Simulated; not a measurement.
# Cr2S4Li2, PBE: a self-consistent calculation at fixed positions

Program: an electronic-structure code (development build), plane waves with its own PAW datasets. The cell is strained, with displaced atoms. It was generated, and needn't be a real material.

## Input

Lengths are in Å, energies in eV and positions fractional. Keys for the starting density, mixing and convergence are left out.

```yaml
crystal:
  lattice:
    - [5.134854, 2.967985, -0.006203]
    - [-1.708784, 2.963076, 0.006764]
    - [-0.011293, 0.007085, 5.950868]
  atoms:
    - { symbol: Cr, position: [0.01977, 0.028607, 0.005871] }
    - { symbol: Cr, position: [0.462399, 0.503912, 0.01649] }
    - { symbol: S, position: [0.113771, 0.544564, 0.176044] }
    - { symbol: S, position: [0.661952, 0.988538, 0.177343] }
    - { symbol: S, position: [0.292474, 0.053052, 0.798039] }
    - { symbol: S, position: [0.840244, 0.41288, 0.796268] }
    - { symbol: Li, position: [0.07161, 0.955535, 0.566917] }
    - { symbol: Li, position: [0.4957, 0.531731, 0.499891] }
kpoints:
  mp_grid: { grid: [3, 5, 3], shift: [0.0, 0.0, 0.5] }
magnetization:
  spin_polarized: true
scf:
  occupations: { method: fermi_dirac, width: 0.0439 }
hamiltonian:
  pseudopotentials: { kind: paw }
  xc: pbe
basis:
  ecutwfc: 420
```

## Result

- Free energy: -10777.0553 eV per cell, -1347.1319 eV per atom (its zero depends on the PAW datasets)
- Energy extrapolated to zero smearing: -10777.0549 eV per cell
- Valence electrons: 58
- k-points at the start of the run: 23
- Spin: collinear
- Total spin moment of the cell: about 0.0 μB

Electrons near each atom are the smooth valence density's integral over a sphere (radii in Å: Cr 1.40, S 1.32, Li 1.40). The spheres may overlap, only waves up to 11 Å⁻¹ are summed, and the values aren't ionic charges. The spin moments are the program's own, from other spheres that don't overlap.

| Atom | Electrons | Spin moment, μB |
|---|---|---|
| Cr 1 | 14.83 | -1.77 |
| Cr 2 | 13.75 | 2.15 |
| S 3 | 5.91 | -0.03 |
| S 4 | 5.54 | -0.01 |
| S 5 | 5.84 | -0.03 |
| S 6 | 5.54 | -0.04 |
| Li 7 | 3.32 | -0.01 |
| Li 8 | 2.54 | 0.00 |

Long-wave Fourier components of the smooth valence density, as the integral over the cell of the density times exp(-iG·r), in electrons:

| h k l | d, Å | Re | Im |
|---|---|---|---|
| 0 0 1 | 5.951 | 27.2 | -0.09 |
| 1 0 0 | 5.931 | 2.52 | -5.18 |
| 1 0 -1 | 4.205 | 0.16 | -4.78 |
| 1 0 1 | 4.196 | 2.60 | -1.11 |
| 0 1 0 | 3.421 | 0.31 | -2.28 |
| 0 0 2 | 2.975 | 13.8 | -5.26 |
| 0 1 1 | 2.971 | 2.97 | -0.94 |
| 2 0 0 | 2.965 | 16.2 | -0.69 |
| 1 1 0 | 2.964 | 17.2 | -1.96 |
| 1 -1 0 | 2.962 | 15.7 | 1.75 |
| 0 1 -1 | 2.960 | -2.46 | -4.05 |
| 1 0 -2 | 2.662 | -0.40 | -3.40 |
| 1 0 2 | 2.657 | -1.69 | -3.80 |
| 2 0 -1 | 2.656 | 17.7 | 4.67 |

This state isn't known to be the ground state.
